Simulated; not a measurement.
# In5IrYb, RPBE with spin-orbit coupling: a self-consistent calculation at fixed positions

Program: an electronic-structure code (development build), plane waves with its own PAW datasets. The cell matches entry 7222791 of the Crystallography Open Database, at 0.988 times its volume per atom.

## Input

Lengths are in Å, energies in eV and positions fractional. Keys for the starting density, mixing and convergence are left out.

```yaml
crystal:
  lattice:
    - [4.601572, 0.0, 0.0]
    - [0.0, 4.601572, 0.0]
    - [0.0, 0.0, 7.373214]
  atoms:
    - { symbol: In, position: [0.5, 0.5, 0.0] }
    - { symbol: Ir, position: [0.0, 0.0, 0.5] }
    - { symbol: In, position: [0.5, 0.0, 0.29974] }
    - { symbol: In, position: [0.0, 0.5, 0.29974] }
    - { symbol: In, position: [0.5, 0.0, 0.70026] }
    - { symbol: In, position: [0.0, 0.5, 0.70026] }
    - { symbol: Yb, position: [0.0, 0.0, 0.0] }
kpoints:
  mp_grid: { grid: [4, 4, 3], shift: [0.5, 0.5, 0.5] }
magnetization:
  noncollinear: true
  spin_orbit: true
scf:
  occupations: { method: gaussian, width: 0.1122 }
hamiltonian:
  pseudopotentials: { kind: paw_fr }
  xc: rpbe
basis:
  ecutwfc: 420
```

## Result

- Free energy: -53846.4584 eV per cell, -7692.3512 eV per atom (its zero depends on the PAW datasets)
- Energy extrapolated to zero smearing: -53846.4354 eV per cell
- Valence electrons: 106
- k-points at the start of the run: 6
- Spin: spinor wavefunctions, with every site's spin moment under 0.01 μB

Electrons near each atom are the smooth valence density's integral over a sphere (radii in Å: In 1.40, Ir 1.40, Yb 1.40). The spheres may overlap, only waves up to 11 Å⁻¹ are summed, and the values aren't ionic charges.

| Atom | Electrons |
|---|---|
| In 1 | 11.52 |
| Ir 2 | 16.07 |
| In 3 | 11.57 |
| In 4 | 11.57 |
| In 5 | 11.57 |
| In 6 | 11.57 |
| Yb 7 | 22.07 |

Long-wave Fourier components of the smooth valence density, as the integral over the cell of the density times exp(-iG·r), in electrons:

| h k l | d, Å | Re | Im |
|---|---|---|---|
| 0 0 1 | 7.373 | 4.02 | 0.00 |
| 0 1 0 | 4.602 | 23.4 | 0.00 |
| 1 0 0 | 4.602 | 23.4 | 0.00 |
| 0 1 1 | 3.904 | -2.87 | 0.00 |
| 0 1 -1 | 3.904 | -2.87 | 0.00 |
| 1 0 1 | 3.904 | -2.87 | 0.00 |
| 1 0 -1 | 3.904 | -2.87 | 0.00 |
| 0 0 2 | 3.687 | 10.4 | 0.00 |
| 1 1 0 | 3.254 | 3.60 | 0.00 |
| 1 -1 0 | 3.254 | 3.60 | 0.00 |
| 1 1 1 | 2.977 | 23.1 | 0.00 |
| 1 1 -1 | 2.977 | 23.1 | 0.00 |
| 1 -1 1 | 2.977 | 23.1 | 0.00 |
| 1 -1 -1 | 2.977 | 23.1 | 0.00 |

This state isn't known to be the ground state.
